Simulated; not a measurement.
# Ce2Cd2Cs2Se6, PBE: a self-consistent calculation at fixed positions

Program: an electronic-structure code (development build), plane waves with its own PAW datasets. The cell is a slab in vacuum. It was generated, and needn't be a real material.

## Input

Lengths are in Å, energies in eV and positions fractional. Keys for the starting density, mixing and convergence are left out.

```yaml
crystal:
  lattice:
    - [11.58249, 0.0, 0.0]
    - [0.012776, 4.475823, 0.0]
    - [0.0, 0.0, 17.690357]
  atoms:
    - { symbol: Ce, position: [0.008113, 0.177368, 0.167292] }
    - { symbol: Ce, position: [0.506637, 0.172234, 0.170554] }
    - { symbol: Cd, position: [0.759109, 0.676264, 0.20116] }
    - { symbol: Cd, position: [0.25657, 0.66165, 0.130913] }
    - { symbol: Cs, position: [0.757317, 0.16661, 0.404359] }
    - { symbol: Cs, position: [0.250037, 0.66051, 0.386911] }
    - { symbol: Se, position: [0.748213, 0.193271, 0.108886] }
    - { symbol: Se, position: [0.255548, 0.175025, 0.218059] }
    - { symbol: Se, position: [0.948684, 0.667042, 0.281256] }
    - { symbol: Se, position: [0.450083, 0.678048, 0.053041] }
    - { symbol: Se, position: [0.053403, 0.689937, 0.056079] }
    - { symbol: Se, position: [0.561294, 0.679616, 0.276472] }
kpoints:
  mp_grid: { grid: [2, 4, 1], shift: [0.0, 0.5, 0.0] }
magnetization:
  spin_polarized: false
scf:
  occupations: { method: fermi_dirac }
  lower_state_search: "off"
hamiltonian:
  pseudopotentials: { kind: paw }
  xc: pbe
basis:
  ecutwfc: 420
```

## Result

- Free energy: -73829.8421 eV per cell, -6152.4868 eV per atom (its zero depends on the PAW datasets)
- Energy extrapolated to zero smearing: -73829.5221 eV per cell
- Valence electrons: 178
- k-points at the start of the run: 4
- Spin: not polarised

Electrons near each atom are the smooth valence density's integral over a sphere (radii in Å: Ce 1.40, Cd 1.40, Cs 1.40, Se 1.40). The spheres may overlap, only waves up to 11 Å⁻¹ are summed, and the values aren't ionic charges.

| Atom | Electrons |
|---|---|
| Ce 1 | 9.23 |
| Ce 2 | 9.24 |
| Cd 3 | 18.74 |
| Cd 4 | 18.74 |
| Cs 5 | 6.66 |
| Cs 6 | 6.67 |
| Se 7 | 14.95 |
| Se 8 | 15.09 |
| Se 9 | 15.02 |
| Se 10 | 14.92 |
| Se 11 | 14.94 |
| Se 12 | 15.05 |

Long-wave Fourier components of the smooth valence density, as its integral over the cell times exp(-iG·r), in electrons:

| h k l | d, Å | Re | Im |
|---|---|---|---|
| 0 0 1 | 17.690 | 56.9 | -131 |
| 1 0 0 | 11.582 | 0.18 | 0.71 |
| 1 0 1 | 9.690 | 4.06 | -10.5 |
| 1 0 -1 | 9.690 | -6.58 | -9.72 |
| 0 0 2 | 8.845 | -40.0 | -62.0 |
| 1 0 2 | 7.030 | -8.70 | -11.3 |
| 1 0 -2 | 7.030 | 8.02 | -13.6 |
| 0 0 3 | 5.897 | -25.6 | -12.0 |
| 2 0 0 | 5.791 | -14.0 | 1.23 |
| 2 0 1 | 5.504 | 5.47 | 15.6 |
| 2 0 -1 | 5.504 | 3.58 | -15.9 |
| 1 0 3 | 5.255 | -11.8 | -0.76 |
| 1 0 -3 | 5.255 | 13.0 | 0.56 |
| 2 0 2 | 4.845 | 11.3 | 14.1 |

This state isn't known to be the ground state.
